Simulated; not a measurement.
# BeLa, LDA: a self-consistent calculation at fixed positions

Program: an electronic-structure code (development build), plane waves with its own PAW datasets. The cell is a known structure type with other elements put in, at an estimated volume. It was generated, and needn't be a real material.

## Input

Lengths are in Å, energies in eV and positions fractional. Keys for the starting density, mixing and convergence are left out.

```yaml
crystal:
  lattice:
    - [0.0, 2.734945, 2.734945]
    - [2.734945, 0.0, 2.734945]
    - [2.734945, 2.734945, 0.0]
  atoms:
    - { symbol: Be, position: [0.5, 0.5, 0.5] }
    - { symbol: La, position: [0.0, 0.0, 0.0] }
kpoints:
  mp_grid: { grid: [6, 6, 6], shift: [0.0, 0.0, 0.0] }
magnetization:
  spin_polarized: false
scf:
  occupations: { method: gaussian, width: 0.2742 }
  lower_state_search: "off"
hamiltonian:
  pseudopotentials: { kind: paw }
  xc: lda
basis:
  ecutwfc: 420
```

## Result

- Free energy: -6162.5913 eV per cell, -3081.2957 eV per atom (its zero depends on the PAW datasets)
- Energy extrapolated to zero smearing: -6162.5392 eV per cell
- Valence electrons: 13
- k-points at the start of the run: 16
- Spin: not polarised

Electrons near each atom are the smooth valence density's integral over a sphere (radii in Å: Be 1.31, La 1.40). The spheres may overlap, only waves up to 11 Å⁻¹ are summed, and the values aren't ionic charges.

| Atom | Electrons |
|---|---|
| Be 1 | 1.92 |
| La 2 | 8.44 |

Long-wave Fourier components of the smooth valence density, as its integral over the cell times exp(-iG·r), in electrons:

| h k l | d, Å | Re | Im |
|---|---|---|---|
| 0 0 1 | 3.158 | 3.70 | 0.00 |
| 0 1 0 | 3.158 | 3.70 | 0.00 |
| 1 0 0 | 3.158 | 3.70 | 0.00 |
| 1 1 1 | 3.158 | 3.70 | 0.00 |
| 0 1 1 | 2.735 | 3.78 | 0.00 |
| 1 0 1 | 2.735 | 3.78 | 0.00 |
| 1 1 0 | 2.735 | 3.78 | 0.00 |
| 0 1 -1 | 1.934 | 1.21 | 0.00 |
| 1 0 -1 | 1.934 | 1.21 | 0.00 |
| 1 1 2 | 1.934 | 1.21 | 0.00 |
| 1 2 1 | 1.934 | 1.21 | 0.00 |
| 1 -1 0 | 1.934 | 1.21 | 0.00 |
| 2 1 1 | 1.934 | 1.21 | 0.00 |
| 0 1 2 | 1.649 | 0.51 | 0.00 |

This state isn't known to be the ground state.
